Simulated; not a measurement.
# Ni2Se4, PBE with spin-orbit coupling: a self-consistent calculation at fixed positions

Program: an electronic-structure code (development build), plane waves with its own PAW datasets. The cell is a known structure type with other elements put in, then strained and with its atoms displaced. It was generated, and needn't be a real material.

## Input

Lengths are in Å, energies in eV and positions fractional. Keys for the starting density, mixing and convergence are left out.

```yaml
crystal:
  lattice:
    - [5.694716, -0.032671, -0.067056]
    - [-0.032671, 5.993801, -0.065823]
    - [-0.044473, -0.043654, 3.92485]
  atoms:
    - { symbol: Ni, position: [0.001076, 0.001987, 0.99276], spin: 2, spin_axis: [-0.01133, -0.01112, 0.99987] }
    - { symbol: Ni, position: [0.498957, 0.500348, 0.515841], spin: 2, spin_axis: [-0.01133, -0.01112, 0.99987] }
    - { symbol: Se, position: [0.304113, 0.303592, 0.993076] }
    - { symbol: Se, position: [0.215556, 0.799391, 0.500386] }
    - { symbol: Se, position: [0.696083, 0.711507, 0.001377] }
    - { symbol: Se, position: [0.800792, 0.200837, 0.496377] }
kpoints:
  mp_grid: { grid: [3, 3, 5], shift: [0.0, 0.5, 0.5] }
magnetization:
  noncollinear: true
  spin_orbit: true
scf:
  occupations: { method: fermi_dirac }
hamiltonian:
  pseudopotentials: { kind: paw_fr }
  xc: pbe
basis:
  ecutwfc: 420
```

## Result

- Free energy: -33556.7633 eV per cell, -5592.7939 eV per atom (its zero depends on the PAW datasets)
- Energy extrapolated to zero smearing: -33556.6350 eV per cell
- Valence electrons: 100
- k-points at the start of the run: 45
- Spin: spinor wavefunctions, with every site's spin moment under 0.01 μB

Electrons near each atom are the smooth valence density's integral over a sphere (radii in Å: Ni 1.38, Se 1.40). The spheres may overlap, only waves up to 11 Å⁻¹ are summed, and the values aren't ionic charges.

| Atom | Electrons |
|---|---|
| Ni 1 | 17.45 |
| Ni 2 | 17.51 |
| Se 3 | 14.79 |
| Se 4 | 14.76 |
| Se 5 | 14.78 |
| Se 6 | 14.76 |

Long-wave Fourier components of the smooth valence density, as its integral over the cell times exp(-iG·r), in electrons:

| h k l | d, Å | Re | Im |
|---|---|---|---|
| 0 1 0 | 5.992 | 0.56 | 0.21 |
| 1 0 0 | 5.693 | -1.94 | -0.59 |
| 1 -1 0 | 4.152 | 34.6 | 2.50 |
| 1 1 0 | 4.104 | 35.2 | -0.55 |
| 0 0 1 | 3.923 | 0.05 | 2.37 |
| 0 1 -1 | 3.317 | 14.4 | 1.09 |
| 1 0 -1 | 3.266 | 13.6 | 1.29 |
| 0 1 1 | 3.249 | 14.9 | -0.86 |
| 1 0 1 | 3.196 | 15.2 | -0.64 |
| 0 2 0 | 2.996 | -8.40 | 1.33 |
| 1 1 -1 | 2.882 | -37.6 | 0.15 |
| 1 -1 -1 | 2.854 | 38.2 | -2.42 |
| 1 -1 1 | 2.849 | 38.5 | 2.51 |
| 2 0 0 | 2.847 | -7.63 | 1.87 |

This state isn't known to be the ground state.
